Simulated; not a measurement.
# HMn, a composed functional: a self-consistent calculation at fixed positions

Program: an electronic-structure code (development build), plane waves with its own PAW datasets. The cell is a known structure type with other elements put in, at an estimated volume. It was generated, and needn't be a real material.

## Input

Lengths are in Å, energies in eV and positions fractional. Keys for the starting density, mixing and convergence are left out.

```yaml
crystal:
  lattice:
    - [0.0, 2.105905, 2.105905]
    - [2.105905, 0.0, 2.105905]
    - [2.105905, 2.105905, 0.0]
  atoms:
    - { symbol: H, position: [0.0, 0.0, 0.0] }
    - { symbol: Mn, position: [0.5, 0.5, 0.5] }
kpoints:
  mp_grid: { grid: [7, 7, 7], shift: [0.0, 0.0, 0.0] }
magnetization:
  spin_polarized: false
scf:
  occupations: { method: fermi_dirac }
  lower_state_search: "off"
hamiltonian:
  pseudopotentials: { kind: paw }
  xc: { exchange: r2scan, correlation: pbesol }
basis:
  ecutwfc: 500
```

## Result

- Free energy: -3922.0266 eV per cell, -1961.0133 eV per atom (its zero depends on the PAW datasets)
- Energy extrapolated to zero smearing: -3921.9743 eV per cell
- Valence electrons: 16
- k-points at the start of the run: 20
- Spin: not polarised

Electrons near each atom are the smooth valence density's integral over a sphere (radii in Å: H 0.66, Mn 1.40). The spheres may overlap, only waves up to 11 Å⁻¹ are summed, and the values aren't ionic charges.

| Atom | Electrons |
|---|---|
| H 1 | 0.62 |
| Mn 2 | 14.19 |

Long-wave Fourier components of the smooth valence density, as its integral over the cell times exp(-iG·r), in electrons:

| h k l | d, Å | Re | Im |
|---|---|---|---|
| 0 0 1 | 2.432 | -8.41 | 0.00 |
| 0 1 0 | 2.432 | -8.41 | 0.00 |
| 1 0 0 | 2.432 | -8.41 | 0.00 |
| 1 1 1 | 2.432 | -8.41 | 0.00 |
| 0 1 1 | 2.106 | 8.29 | 0.00 |
| 1 0 1 | 2.106 | 8.29 | 0.00 |
| 1 1 0 | 2.106 | 8.29 | 0.00 |
| 0 1 -1 | 1.489 | 5.42 | 0.00 |
| 1 0 -1 | 1.489 | 5.42 | 0.00 |
| 1 1 2 | 1.489 | 5.42 | 0.00 |
| 1 2 1 | 1.489 | 5.42 | 0.00 |
| 1 -1 0 | 1.489 | 5.42 | 0.00 |
| 2 1 1 | 1.489 | 5.42 | 0.00 |
| 0 1 2 | 1.270 | -3.72 | 0.00 |

This state isn't known to be the ground state.
